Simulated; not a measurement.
# RbAlF4, a composed functional: a self-consistent calculation at fixed positions

Program: an electronic-structure code (development build), plane waves with its own PAW datasets. The cell is strained, with displaced atoms. It was generated, and needn't be a real material.

## Input

Lengths are in Å, energies in eV and positions fractional. Keys for the starting density, mixing and convergence are left out.

```yaml
crystal:
  lattice:
    - [3.449861, 0.101727, -0.129725]
    - [0.101727, 3.757678, -0.116559]
    - [-0.2236, -0.200906, 6.217267]
  atoms:
    - { symbol: Rb, position: [0.501225, 0.495123, 0.501895] }
    - { symbol: Al, position: [0.004741, 0.004222, 0.994381] }
    - { symbol: F, position: [0.485458, 0.000202, 0.997009] }
    - { symbol: F, position: [0.992167, 0.492895, 0.001292] }
    - { symbol: F, position: [0.008734, 0.000287, 0.276622] }
    - { symbol: F, position: [0.002441, 0.002312, 0.719681] }
kpoints:
  mp_grid: { grid: [3, 3, 2], shift: [0, 0, 0] }
magnetization:
  spin_polarized: false
scf:
  occupations: { method: fermi_dirac }
hamiltonian:
  pseudopotentials: { kind: paw }
  xc:
    exchange: pbe
    correlation: pbe
    exx: { coeff: 0.351, omega: 0.241 }
basis:
  ecutwfc: 420
```

## Result

The hybrid ran on the mesh above. Its free energy and density were then corrected to a 5×5×3 mesh, by adding the change that a PBE run showed between the two meshes.

- Free energy: -7050.2567 eV per cell, -1175.0428 eV per atom (its zero depends on the PAW datasets)
- Valence electrons: 40
- k-points at the start of the run: 10
- Spin: not polarised

Electrons near each atom are the smooth valence density's integral over a sphere (radii in Å: Rb 1.40, Al 1.40, F 0.96). The spheres may overlap, only waves up to 11 Å⁻¹ are summed, and the values aren't ionic charges.

| Atom | Electrons |
|---|---|
| Rb 1 | 7.48 |
| Al 2 | 5.42 |
| F 3 | 6.93 |
| F 4 | 6.85 |
| F 5 | 6.83 |
| F 6 | 6.85 |

Long-wave Fourier components of the smooth valence density, as its integral over the cell times exp(-iG·r), in electrons:

| h k l | d, Å | Re | Im |
|---|---|---|---|
| 0 0 1 | 6.196 | 5.61 | 0.17 |
| 0 1 0 | 3.748 | 7.76 | -0.57 |
| 1 0 0 | 3.439 | 7.65 | -0.66 |
| 0 1 -1 | 3.296 | 3.05 | -0.22 |
| 0 1 1 | 3.125 | 2.89 | -0.05 |
| 1 0 -1 | 3.102 | 3.02 | -0.03 |
| 0 0 2 | 3.098 | 5.40 | -0.20 |
| 1 0 1 | 2.921 | 2.23 | -0.43 |
| 1 1 0 | 2.604 | 3.63 | -1.35 |
| 1 1 -1 | 2.487 | -14.5 | -0.93 |
| 1 -1 0 | 2.470 | 3.25 | -0.87 |
| 0 1 -2 | 2.462 | -12.2 | -0.40 |
| 1 0 -2 | 2.388 | -11.9 | 0.50 |
| 1 1 1 | 2.323 | -13.8 | -0.91 |

This state isn't known to be the ground state.
